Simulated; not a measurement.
# BiRbF6, a composed functional: a self-consistent calculation at fixed positions

Program: an electronic-structure code (development build), plane waves with its own PAW datasets. The cell is strained, with displaced atoms. It was generated, and needn't be a real material.

## Input

Lengths are in Å, energies in eV and positions fractional. Keys for the starting density, mixing and convergence are left out.

```yaml
crystal:
  lattice:
    - [3.968283, 2.330222, 2.758444]
    - [-3.750143, 2.263951, 2.49468]
    - [0.051678, -4.576375, 2.611485]
  atoms:
    - { symbol: Bi, position: [0.003351, 0.029803, 0.000447] }
    - { symbol: Rb, position: [0.513225, 0.487442, 0.507731] }
    - { symbol: F, position: [0.717455, 0.799482, 0.088219] }
    - { symbol: F, position: [0.084506, 0.709071, 0.776059] }
    - { symbol: F, position: [0.76789, 0.096843, 0.716177] }
    - { symbol: F, position: [0.286024, 0.225443, 0.903525] }
    - { symbol: F, position: [0.885167, 0.281681, 0.197654] }
    - { symbol: F, position: [0.204032, 0.887245, 0.287484] }
kpoints:
  mp_grid: { grid: [4, 4, 4], shift: [0.5, 0.0, 0.5] }
magnetization:
  spin_polarized: false
scf:
  occupations: { method: methfessel_paxton, width: 0.0544 }
  lower_state_search: "off"
hamiltonian:
  pseudopotentials: { kind: paw }
  xc:
    exchange: { pbe: { weight: 1.0, kappa: 0.969, mu: 0.196 } }
    correlation: pbesol
basis:
  ecutwfc: 420
```

## Result

- Free energy: -20487.7381 eV per cell, -2560.9673 eV per atom (its zero depends on the PAW datasets)
- Energy extrapolated to zero smearing: -20487.7381 eV per cell
- Valence electrons: 66
- k-points at the start of the run: 32
- Spin: not polarised

Electrons near each atom are the smooth valence density's integral over a sphere (radii in Å: Bi 1.40, Rb 1.40, F 0.96). The spheres may overlap, only waves up to 11 Å⁻¹ are summed, and the values aren't ionic charges.

| Atom | Electrons |
|---|---|
| Bi 1 | 14.19 |
| Rb 2 | 7.44 |
| F 3 | 6.73 |
| F 4 | 6.72 |
| F 5 | 6.75 |
| F 6 | 6.76 |
| F 7 | 6.89 |
| F 8 | 6.70 |

Long-wave Fourier components of the smooth valence density, as its integral over the cell times exp(-iG·r), in electrons:

| h k l | d, Å | Re | Im |
|---|---|---|---|
| 1 0 0 | 5.291 | 15.1 | 1.60 |
| 0 0 1 | 5.162 | 15.9 | 0.89 |
| 0 1 0 | 4.946 | 14.8 | -2.21 |
| 1 0 -1 | 3.967 | 13.0 | 1.00 |
| 0 1 -1 | 3.909 | 12.1 | -1.72 |
| 1 -1 0 | 3.852 | 11.1 | 0.58 |
| 1 0 1 | 3.472 | 15.0 | -0.07 |
| 1 1 0 | 3.414 | 15.0 | 1.04 |
| 0 1 1 | 3.308 | 14.8 | -2.95 |
| 1 1 -1 | 3.152 | 10.3 | 0.47 |
| 1 -1 1 | 3.136 | 11.0 | 3.78 |
| 1 -1 -1 | 3.040 | 10.9 | 2.75 |
| 2 0 0 | 2.645 | -5.13 | -1.67 |
| 1 1 1 | 2.617 | -21.1 | -3.36 |

This state isn't known to be the ground state.
